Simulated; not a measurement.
# Sm2Os4, PBE: a self-consistent calculation at fixed positions

Program: an electronic-structure code (development build), plane waves with its own PAW datasets. The cell is a known structure type with other elements put in, at an estimated volume. It was generated, and needn't be a real material.

## Input

Lengths are in Å, energies in eV and positions fractional. Keys for the starting density, mixing and convergence are left out.

```yaml
crystal:
  lattice:
    - [0.0, 3.78454934, 3.78454934]
    - [3.78454934, 0.0, 3.78454934]
    - [3.78454934, 3.78454934, 0.0]
  atoms:
    - { symbol: Sm, position: [0.0, 0.0, 0.0], spin: 5.0 }
    - { symbol: Sm, position: [0.25, 0.25, 0.25], spin: 5.0 }
    - { symbol: Os, position: [0.625, 0.625, 0.625], spin: 2.0 }
    - { symbol: Os, position: [0.125, 0.625, 0.625], spin: 2.0 }
    - { symbol: Os, position: [0.625, 0.625, 0.125], spin: 2.0 }
    - { symbol: Os, position: [0.625, 0.125, 0.625], spin: 2.0 }
kpoints:
  mp_grid: { grid: [4, 4, 4], shift: [0.0, 0.0, 0.0] }
magnetization:
  spin_polarized: true
scf:
  occupations: { method: gaussian, width: 0.0113 }
hamiltonian:
  pseudopotentials: { kind: paw }
  xc: pbe
basis:
  ecutwfc: 420
```

## Result

- Free energy: -62027.0914 eV per cell, -10337.8486 eV per atom (its zero depends on the PAW datasets)
- Energy extrapolated to zero smearing: -62027.0905 eV per cell
- Valence electrons: 96
- k-points at the start of the run: 36 (the crystal's symmetry wasn't imposed)
- Spin: collinear
- Total spin moment of the cell: about 9.6 μB

Electrons near each atom are the smooth valence density's integral over a sphere (radii in Å: Sm 1.40, Os 1.40). The spheres may overlap, only waves up to 11 Å⁻¹ are summed, and the values aren't ionic charges. The spin moments are the program's own, from other spheres that don't overlap.

| Atom | Electrons | Spin moment, μB |
|---|---|---|
| Sm 1 | 13.91 | 5.37 |
| Sm 2 | 13.91 | 5.37 |
| Os 3 | 14.99 | -0.33 |
| Os 4 | 14.99 | -0.33 |
| Os 5 | 14.99 | -0.33 |
| Os 6 | 14.99 | -0.33 |

Long-wave Fourier components of the smooth valence density, as the integral over the cell of the density times exp(-iG·r), in electrons:

| h k l | d, Å | Re | Im |
|---|---|---|---|
| 0 1 0 | 4.370 | -5.45 | 5.45 |
| 1 0 0 | 4.370 | -5.45 | 5.45 |
| 1 1 1 | 4.370 | -5.45 | -5.45 |
| 0 0 1 | 4.370 | -5.45 | 5.45 |
| 1 -1 0 | 2.676 | 15.3 | 0.00 |
| 0 1 -1 | 2.676 | 15.3 | 0.00 |
| 1 0 -1 | 2.676 | 15.3 | 0.00 |
| 1 2 1 | 2.676 | 15.3 | 0.00 |
| 2 1 1 | 2.676 | 15.3 | 0.00 |
| 1 1 2 | 2.676 | 15.3 | 0.00 |
| 0 2 1 | 2.282 | 15.3 | 15.3 |
| 1 2 0 | 2.282 | 15.3 | 15.3 |
| 1 -1 1 | 2.282 | 15.3 | -15.3 |
| 1 -1 -1 | 2.282 | 15.3 | 15.3 |

This state isn't known to be the ground state. An open f shell has many self-consistent states, and a run often ends in a higher one.
